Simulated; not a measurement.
# C2, r2SCAN: a self-consistent calculation at fixed positions

Program: an electronic-structure code (development build), plane waves with its own PAW datasets. The system is an isolated atom, molecule or cluster in a periodic box.

## Input

Lengths are in Å, energies in eV and positions fractional. Keys for the starting density, mixing and convergence are left out.

```yaml
crystal:
  lattice:
    - [8.528557, 0.0, 0.0]
    - [0.0, 8.528557, 0.0]
    - [0.0, 0.0, 8.528557]
  atoms:
    - { symbol: C, position: [0.5, 0.5, 0.413389834], spin: 0.5 }
    - { symbol: C, position: [0.5, 0.5, 0.586610166], spin: 0.5 }
kpoints:
  mp_grid: { grid: [1, 1, 1], shift: [0.0, 0.0, 0.0] }
magnetization:
  spin_polarized: true
scf:
  occupations: { method: fermi_dirac }
hamiltonian:
  pseudopotentials: { kind: paw }
  xc: r2scan
basis:
  ecutwfc: 500
total_charge: 1
```

## Result

- Free energy: -485.1754 eV per cell, -242.5877 eV per atom (its zero depends on the PAW datasets)
- Energy extrapolated to zero smearing: -485.1754 eV per cell
- Valence electrons: 7
- k-points at the start of the run: 1
- Spin: collinear
- Total spin moment of the cell: about 3.0 μB

Electrons near each atom are the smooth valence density's integral over a sphere (radii in Å: C 1.06). The spheres may overlap, only waves up to 11 Å⁻¹ are summed, and the values aren't ionic charges. The spin moments are the program's own, from other spheres that don't overlap.

| Atom | Electrons | Spin moment, μB |
|---|---|---|
| C 1 | 3.19 | 0.63 |
| C 2 | 3.19 | 0.63 |

Long-wave Fourier components of the smooth valence density, as its integral over the cell times exp(-iG·r), in electrons:

| h k l | d, Å | Re | Im |
|---|---|---|---|
| 0 0 1 | 8.529 | -5.57 | 0.00 |
| 0 1 0 | 8.529 | -6.54 | 0.00 |
| 1 0 0 | 8.529 | -6.54 | 0.00 |
| 0 1 1 | 6.031 | 5.21 | 0.00 |
| 0 1 -1 | 6.031 | 5.21 | 0.00 |
| 1 0 1 | 6.031 | 5.21 | 0.00 |
| 1 0 -1 | 6.031 | 5.21 | 0.00 |
| 1 1 0 | 6.031 | 6.12 | 0.00 |
| 1 -1 0 | 6.031 | 6.12 | 0.00 |
| 1 1 1 | 4.924 | -4.88 | 0.00 |
| 1 1 -1 | 4.924 | -4.88 | 0.00 |
| 1 -1 1 | 4.924 | -4.88 | 0.00 |
| 1 -1 -1 | 4.924 | -4.88 | 0.00 |
| 0 0 2 | 4.264 | 2.47 | 0.00 |

This state isn't known to be the ground state.
